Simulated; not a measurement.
# NaPd2Rh, a composed functional: a self-consistent calculation at fixed positions

Program: an electronic-structure code (development build), plane waves with its own PAW datasets. The cell is a known structure type with other elements put in, at an estimated volume. It was generated, and needn't be a real material.

## Input

Lengths are in Å, energies in eV and positions fractional. Keys for the starting density, mixing and convergence are left out.

```yaml
crystal:
  lattice:
    - [3.394856, 0.0, 0.0]
    - [-1.697428, 2.940034, 0.0]
    - [0.0, -1.960019, 5.673435]
  atoms:
    - { symbol: Na, position: [0.0, 0.0, 0.0], spin: 0.0 }
    - { symbol: Pd, position: [0.234, 0.468, 0.702], spin: 1.0 }
    - { symbol: Pd, position: [0.766, 0.532, 0.298], spin: 1.0 }
    - { symbol: Rh, position: [0.5, 0.0, 0.5], spin: 1.0 }
kpoints:
  mp_grid: { grid: [4, 4, 2], shift: [0, 0, 0] }
magnetization:
  spin_polarized: true
scf:
  occupations: { method: fermi_dirac }
hamiltonian:
  pseudopotentials: { kind: paw }
  xc:
    exchange: pbe
    correlation: pbe
    exx: { coeff: 0.399, omega: 0.265 }
basis:
  ecutwfc: 420
```

## Result

The hybrid ran on the mesh above. Its free energy and density were then corrected to a 6×6×3 mesh, by adding the change that a PBE run showed between the two meshes.

- Free energy: -21841.0374 eV per cell, -5460.2594 eV per atom (its zero depends on the PAW datasets)
- Valence electrons: 62
- k-points at the start of the run: 14
- Spin: collinear
- Total spin moment of the cell: about -0.2 μB

Electrons near each atom are the smooth valence density's integral over a sphere (radii in Å: Na 1.40, Pd 1.40, Rh 1.40). The spheres may overlap, only waves up to 11 Å⁻¹ are summed, and the values aren't ionic charges. The spin moments are the program's own, from other spheres that don't overlap.

| Atom | Electrons | Spin moment, μB |
|---|---|---|
| Na 1 | 8.72 | -0.01 |
| Pd 2 | 18.02 | -0.01 |
| Pd 3 | 18.02 | -0.01 |
| Rh 4 | 17.47 | -0.13 |

Long-wave Fourier components of the smooth valence density, as its integral over the cell times exp(-iG·r), in electrons:

| h k l | d, Å | Re | Im |
|---|---|---|---|
| 0 0 1 | 5.673 | -16.2 | 0.00 |
| 0 1 -1 | 2.897 | -1.65 | 0.00 |
| 1 0 0 | 2.897 | -1.65 | 0.00 |
| 1 -1 0 | 2.897 | -1.65 | 0.00 |
| 0 0 2 | 2.837 | -1.64 | 0.00 |
| 0 1 0 | 2.779 | -5.11 | 0.00 |
| 1 0 -1 | 2.779 | -5.12 | 0.00 |
| 1 -1 1 | 2.779 | -5.12 | 0.00 |
| 0 1 -2 | 2.419 | 32.3 | 0.00 |
| 1 0 1 | 2.419 | 32.2 | 0.00 |
| 1 -1 -1 | 2.419 | 32.2 | 0.00 |
| 1 0 -2 | 2.225 | 6.30 | 0.00 |
| 1 -1 2 | 2.225 | 6.30 | 0.00 |
| 0 1 1 | 2.225 | 6.29 | 0.00 |

This state isn't known to be the ground state.
